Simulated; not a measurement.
# Na2Y, HSE06: a self-consistent calculation at fixed positions

Program: an electronic-structure code (development build), plane waves with its own PAW datasets. The cell is a known structure type with other elements put in, at an estimated volume. It was generated, and needn't be a real material.

## Input

Lengths are in Å, energies in eV and positions fractional. Keys for the starting density, mixing and convergence are left out.

```yaml
crystal:
  lattice:
    - [4.83307, 0.0, 0.0]
    - [-2.416535, 4.185565, 0.0]
    - [0.0, 0.0, 3.465911]
  atoms:
    - { symbol: Na, position: [0.3333, 0.6667, 0.4783] }
    - { symbol: Na, position: [0.6667, 0.3333, 0.5217] }
    - { symbol: "Y", position: [0.0, 0.0, 0.0] }
kpoints:
  mp_grid: { grid: [3, 3, 3], shift: [0, 0, 0] }
magnetization:
  spin_polarized: false
scf:
  occupations: { method: fermi_dirac }
hamiltonian:
  pseudopotentials: { kind: paw }
  xc: hse06
basis:
  ecutwfc: 420
```

## Result

The hybrid ran on the mesh above. Its free energy and density were then corrected to a 4×4×5 mesh, by adding the change that a PBE run showed between the two meshes.

- Free energy: -6822.0429 eV per cell, -2274.0143 eV per atom (its zero depends on the PAW datasets)
- Valence electrons: 29
- k-points at the start of the run: 10
- Spin: not polarised

Electrons near each atom are the smooth valence density's integral over a sphere (radii in Å: Na 1.40, Y 1.40). The spheres may overlap, only waves up to 11 Å⁻¹ are summed, and the values aren't ionic charges.

| Atom | Electrons |
|---|---|
| Na 1 | 8.54 |
| Na 2 | 8.54 |
| Y 3 | 8.85 |

Long-wave Fourier components of the smooth valence density, as its integral over the cell times exp(-iG·r), in electrons:

| h k l | d, Å | Re | Im |
|---|---|---|---|
| 0 1 0 | 4.186 | -0.38 | 0.00 |
| 1 0 0 | 4.186 | -0.38 | 0.00 |
| 1 -1 0 | 4.186 | -0.39 | 0.00 |
| 0 0 1 | 3.466 | -8.00 | 0.00 |
| 0 1 1 | 2.670 | 12.1 | 0.00 |
| 0 1 -1 | 2.670 | 9.18 | 0.00 |
| 1 0 1 | 2.670 | 9.18 | 0.00 |
| 1 0 -1 | 2.670 | 12.1 | 0.00 |
| 1 -1 1 | 2.670 | 12.1 | 0.00 |
| 1 -1 -1 | 2.670 | 9.19 | 0.00 |
| 1 1 0 | 2.417 | 16.0 | 0.00 |
| 1 -2 0 | 2.417 | 16.0 | 0.00 |
| 2 -1 0 | 2.417 | 16.0 | 0.00 |
| 0 2 0 | 2.093 | -2.27 | 0.00 |

This state isn't known to be the ground state.
